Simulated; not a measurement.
# Cd2Au2, a composed functional: a self-consistent calculation at fixed positions

Program: an electronic-structure code (development build), plane waves with its own PAW datasets. The cell is a known structure type with other elements put in, then strained and with its atoms displaced. It was generated, and needn't be a real material.

## Input

Lengths are in Å, energies in eV and positions fractional. Keys for the starting density, mixing and convergence are left out.

```yaml
crystal:
  lattice:
    - [1.996325, 3.441883, -0.009928]
    - [-1.968994, 3.426103, 0.000639]
    - [-0.016923, -0.008589, 6.315702]
  atoms:
    - { symbol: Cd, position: [0.329565, 0.320551, 0.984878] }
    - { symbol: Cd, position: [0.639409, 0.672413, 0.456869] }
    - { symbol: Au, position: [0.309173, 0.362948, 0.38604] }
    - { symbol: Au, position: [0.693652, 0.656776, 0.855273] }
kpoints:
  mp_grid: { grid: [5, 5, 3], shift: [0.5, 0.0, 0.0] }
magnetization:
  spin_polarized: false
scf:
  occupations: { method: fermi_dirac, width: 0.0142 }
  lower_state_search: "off"
hamiltonian:
  pseudopotentials: { kind: paw }
  xc: { exchange: r2scan, correlation: pbe }
basis:
  ecutwfc: 500
```

## Result

- Free energy: -42854.9416 eV per cell, -10713.7354 eV per atom (its zero depends on the PAW datasets)
- Energy extrapolated to zero smearing: -42854.9406 eV per cell
- Valence electrons: 78
- k-points at the start of the run: 38
- Spin: not polarised

Electrons near each atom are the smooth valence density's integral over a sphere (radii in Å: Cd 1.40, Au 1.40). The spheres may overlap, only waves up to 11 Å⁻¹ are summed, and the values aren't ionic charges.

| Atom | Electrons |
|---|---|
| Cd 1 | 19.22 |
| Cd 2 | 19.49 |
| Au 3 | 18.38 |
| Au 4 | 18.20 |

Long-wave Fourier components of the smooth valence density, as its integral over the cell times exp(-iG·r), in electrons:

| h k l | d, Å | Re | Im |
|---|---|---|---|
| 0 0 1 | 6.316 | -1.78 | -0.87 |
| 1 0 0 | 3.446 | -25.6 | -1.51 |
| 1 1 0 | 3.434 | -27.9 | -0.70 |
| 0 1 0 | 3.422 | -28.7 | 0.68 |
| 0 0 2 | 3.158 | 24.2 | 33.8 |
| 1 0 -1 | 3.033 | 14.7 | -7.97 |
| 1 1 -1 | 3.020 | -13.1 | 10.4 |
| 1 0 1 | 3.017 | -9.45 | -5.38 |
| 1 1 1 | 3.013 | 6.89 | 7.94 |
| 0 1 1 | 3.013 | -7.16 | -9.76 |
| 0 1 -1 | 3.005 | 11.3 | -11.9 |
| 1 0 -2 | 2.335 | -8.49 | 5.44 |
| 1 1 -2 | 2.328 | -11.9 | 15.5 |
| 0 1 2 | 2.325 | -12.2 | -18.2 |

This state isn't known to be the ground state.
